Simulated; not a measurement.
# Cl5Sc2, PBE: a self-consistent calculation at fixed positions

Program: an electronic-structure code (development build), plane waves with its own PAW datasets. The cell is a crystal's, with a point defect. It was generated, and needn't be a real material.

## Input

Lengths are in Å, energies in eV and positions fractional. Keys for the starting density, mixing and convergence are left out.

```yaml
crystal:
  lattice:
    - [3.178742, 5.512981, 0.029835]
    - [-3.203769, 5.527431, 0.067522]
    - [-0.026645, -3.627955, 5.842296]
  atoms:
    - { symbol: Cl, position: [0.053061, 0.412001, 0.236268] }
    - { symbol: Cl, position: [0.751178, 0.053427, 0.245651] }
    - { symbol: Cl, position: [0.416007, 0.736682, 0.261216] }
    - { symbol: Cl, position: [0.921242, 0.55357, 0.746265] }
    - { symbol: Cl, position: [0.26367, 0.921376, 0.768369] }
    - { symbol: Sc, position: [0.347108, 0.327588, 0.016587] }
    - { symbol: Sc, position: [0.641204, 0.683096, 0.009084] }
kpoints:
  mp_grid: { grid: [4, 4, 3], shift: [0.0, 0.0, 0.5] }
magnetization:
  spin_polarized: true
scf:
  occupations: { method: gaussian, width: 0.12 }
hamiltonian:
  pseudopotentials: { kind: paw }
  xc: pbe
total_charge: -1
basis:
  ecutwfc: 420
```

## Result

- Free energy: -9677.2348 eV per cell, -1382.4621 eV per atom (its zero depends on the PAW datasets)
- Energy extrapolated to zero smearing: -9677.2205 eV per cell
- Valence electrons: 58
- k-points at the start of the run: 26
- Spin: collinear
- Total spin moment of the cell: about 2.0 μB

Electrons near each atom are the smooth valence density's integral over a sphere (radii in Å: Cl 1.28, Sc 1.40). The spheres may overlap, only waves up to 11 Å⁻¹ are summed, and the values aren't ionic charges. The spin moments are the program's own, from other spheres that don't overlap.

| Atom | Electrons | Spin moment, μB |
|---|---|---|
| Cl 1 | 6.27 | 0.01 |
| Cl 2 | 6.29 | 0.02 |
| Cl 3 | 6.28 | 0.02 |
| Cl 4 | 6.25 | 0.01 |
| Cl 5 | 6.30 | 0.01 |
| Sc 6 | 9.57 | 0.54 |
| Sc 7 | 9.67 | 0.44 |

Long-wave Fourier components of the smooth valence density, as its integral over the cell times exp(-iG·r), in electrons:

| h k l | d, Å | Re | Im |
|---|---|---|---|
| 0 0 1 | 5.874 | 19.0 | -7.40 |
| 0 1 0 | 5.310 | -8.05 | 5.66 |
| 1 0 0 | 5.261 | -5.50 | -2.38 |
| 1 1 -1 | 5.241 | -13.9 | 2.08 |
| 1 1 0 | 4.715 | -11.0 | -6.30 |
| 1 0 -1 | 4.678 | -12.7 | -5.44 |
| 0 1 -1 | 4.647 | -2.96 | -0.29 |
| 0 1 1 | 3.479 | -8.90 | 0.08 |
| 1 0 1 | 3.440 | -5.33 | 2.95 |
| 1 1 -2 | 3.414 | -5.40 | 2.04 |
| 1 2 -1 | 3.194 | 2.36 | 1.82 |
| 1 -1 0 | 3.191 | 3.03 | 4.98 |
| 2 1 -1 | 3.182 | 5.58 | -2.72 |
| 1 1 1 | 2.994 | -2.12 | -1.58 |

This state isn't known to be the ground state.
